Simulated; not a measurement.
# HoClO4Bi2, PBE: a self-consistent calculation at fixed positions

Program: an electronic-structure code (development build), plane waves with its own PAW datasets. The cell matches entry 1526501 of the Crystallography Open Database, at 1.037 times its volume per atom.

## Input

Lengths are in Å, energies in eV and positions fractional. Keys for the starting density, mixing and convergence are left out.

```yaml
crystal:
  lattice:
    - [3.89577968, 0.0, 0.0]
    - [0.0, 3.89577968, 0.0]
    - [0.0, 0.0, 8.99228494]
  symmetry: { detect: false, time_reversal: true }
  atoms:
    - { symbol: Ho, position: [0.0, 0.0, 0.0], spin: 4.0 }
    - { symbol: Cl, position: [0.0, 0.0, 0.5] }
    - { symbol: O, position: [0.5, 0.0, 0.847] }
    - { symbol: O, position: [0.0, 0.5, 0.847] }
    - { symbol: O, position: [0.5, 0.0, 0.153] }
    - { symbol: O, position: [0.0, 0.5, 0.153] }
    - { symbol: Bi, position: [0.5, 0.5, 0.7191] }
    - { symbol: Bi, position: [0.5, 0.5, 0.2809] }
kpoints:
  mp_grid: { grid: [5, 5, 2], shift: [0.5, 0.5, 0.5] }
magnetization:
  spin_polarized: true
scf:
  occupations: { method: fermi_dirac }
  lower_state_search: "off"
hamiltonian:
  pseudopotentials: { kind: paw }
  xc: pbe
basis:
  ecutwfc: 420
```

## Result

- Free energy: -39467.3698 eV per cell, -4933.4212 eV per atom (its zero depends on the PAW datasets)
- Energy extrapolated to zero smearing: -39467.3656 eV per cell
- Valence electrons: 82
- k-points at the start of the run: 25
- Spin: collinear
- Total spin moment of the cell: about 4.0 μB

Electrons near each atom are the smooth valence density's integral over a sphere (radii in Å: Ho 1.40, Cl 1.28, O 0.95, Bi 1.40). The spheres may overlap, only waves up to 11 Å⁻¹ are summed, and the values aren't ionic charges. The spin moments are the program's own, from other spheres that don't overlap.

| Atom | Electrons | Spin moment, μB |
|---|---|---|
| Ho 1 | 18.84 | 3.87 |
| Cl 2 | 6.18 | 0.00 |
| O 3 | 5.68 | 0.02 |
| O 4 | 5.68 | 0.02 |
| O 5 | 5.68 | 0.02 |
| O 6 | 5.68 | 0.02 |
| Bi 7 | 12.69 | 0.00 |
| Bi 8 | 12.69 | 0.00 |

Long-wave Fourier components of the smooth valence density, as its integral over the cell times exp(-iG·r), in electrons:

| h k l | d, Å | Re | Im |
|---|---|---|---|
| 0 0 1 | 8.992 | 21.3 | 0.00 |
| 0 0 2 | 4.496 | -5.43 | 0.00 |
| 0 1 0 | 3.896 | 0.86 | 0.00 |
| 1 0 0 | 3.896 | 0.86 | 0.00 |
| 0 1 1 | 3.575 | 14.3 | 0.00 |
| 0 1 -1 | 3.575 | 14.3 | 0.00 |
| 1 0 1 | 3.575 | 14.3 | 0.00 |
| 1 0 -1 | 3.575 | 14.3 | 0.00 |
| 0 0 3 | 2.997 | 1.07 | 0.00 |
| 0 1 2 | 2.944 | 30.9 | 0.00 |
| 0 1 -2 | 2.944 | 30.9 | 0.00 |
| 1 0 2 | 2.944 | 30.9 | 0.00 |
| 1 0 -2 | 2.944 | 30.9 | 0.00 |
| 1 1 0 | 2.755 | 12.9 | 0.00 |

This state isn't known to be the ground state. An open f shell has many self-consistent states, and a run often ends in a higher one.
